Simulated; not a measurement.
# Sb2Br5Cl, r2SCAN: a self-consistent calculation at fixed positions

Program: an electronic-structure code (development build), plane waves with its own PAW datasets. The cell is a crystal's, with a point defect. It was generated, and needn't be a real material.

## Input

Lengths are in Å, energies in eV and positions fractional. Keys for the starting density, mixing and convergence are left out.

```yaml
crystal:
  lattice:
    - [3.399901, 6.141104, -0.234459]
    - [-3.610734, 6.262828, -0.276706]
    - [0.109626, -4.409512, 6.433266]
  atoms:
    - { symbol: Sb, position: [0.184588, 0.177457, 0.543245] }
    - { symbol: Sb, position: [0.826517, 0.807969, 0.46567] }
    - { symbol: Br, position: [0.411743, 0.083793, 0.244766] }
    - { symbol: Br, position: [0.740292, 0.421965, 0.236686] }
    - { symbol: Br, position: [0.086979, 0.732201, 0.236618] }
    - { symbol: Br, position: [0.583663, 0.913302, 0.757919] }
    - { symbol: Cl, position: [0.246257, 0.568709, 0.747327] }
    - { symbol: Br, position: [0.916762, 0.264972, 0.762918] }
kpoints:
  mp_grid: { grid: [3, 3, 3], shift: [0.0, 0.5, 0.0] }
magnetization:
  spin_polarized: false
scf:
  occupations: { method: methfessel_paxton, width: 0.1217 }
  lower_state_search: "off"
hamiltonian:
  pseudopotentials: { kind: paw }
  xc: r2scan
total_charge: -1
basis:
  ecutwfc: 500
```

## Result

- Free energy: -28046.3259 eV per cell, -3505.7907 eV per atom (its zero depends on the PAW datasets)
- Energy extrapolated to zero smearing: -28046.3243 eV per cell
- Valence electrons: 73
- k-points at the start of the run: 14
- Spin: not polarised

Electrons near each atom are the smooth valence density's integral over a sphere (radii in Å: Sb 1.40, Br 1.40, Cl 1.28). The spheres may overlap, only waves up to 11 Å⁻¹ are summed, and the values aren't ionic charges.

| Atom | Electrons |
|---|---|
| Sb 1 | 12.85 |
| Sb 2 | 12.86 |
| Br 3 | 6.06 |
| Br 4 | 6.11 |
| Br 5 | 6.06 |
| Br 6 | 6.08 |
| Cl 7 | 6.20 |
| Br 8 | 6.07 |

Long-wave Fourier components of the smooth valence density, as its integral over the cell times exp(-iG·r), in electrons:

| h k l | d, Å | Re | Im |
|---|---|---|---|
| 0 0 1 | 6.246 | -22.9 | 0.96 |
| 1 1 -1 | 6.025 | 11.6 | 0.53 |
| 0 1 0 | 5.787 | 8.13 | 0.38 |
| 1 0 0 | 5.670 | 10.5 | -0.97 |
| 0 1 -1 | 5.289 | -14.9 | -0.80 |
| 1 0 -1 | 5.135 | -14.8 | 0.18 |
| 1 1 0 | 4.970 | -16.5 | 0.27 |
| 1 1 -2 | 3.896 | -4.61 | -0.32 |
| 0 1 1 | 3.646 | -3.21 | -0.78 |
| 1 0 1 | 3.638 | -3.40 | 0.95 |
| 1 2 -1 | 3.606 | 7.75 | 1.70 |
| 1 -1 0 | 3.504 | 8.43 | -1.02 |
| 2 1 -1 | 3.502 | 9.03 | -0.74 |
| 0 1 -2 | 3.281 | 15.3 | 0.66 |

This state isn't known to be the ground state.
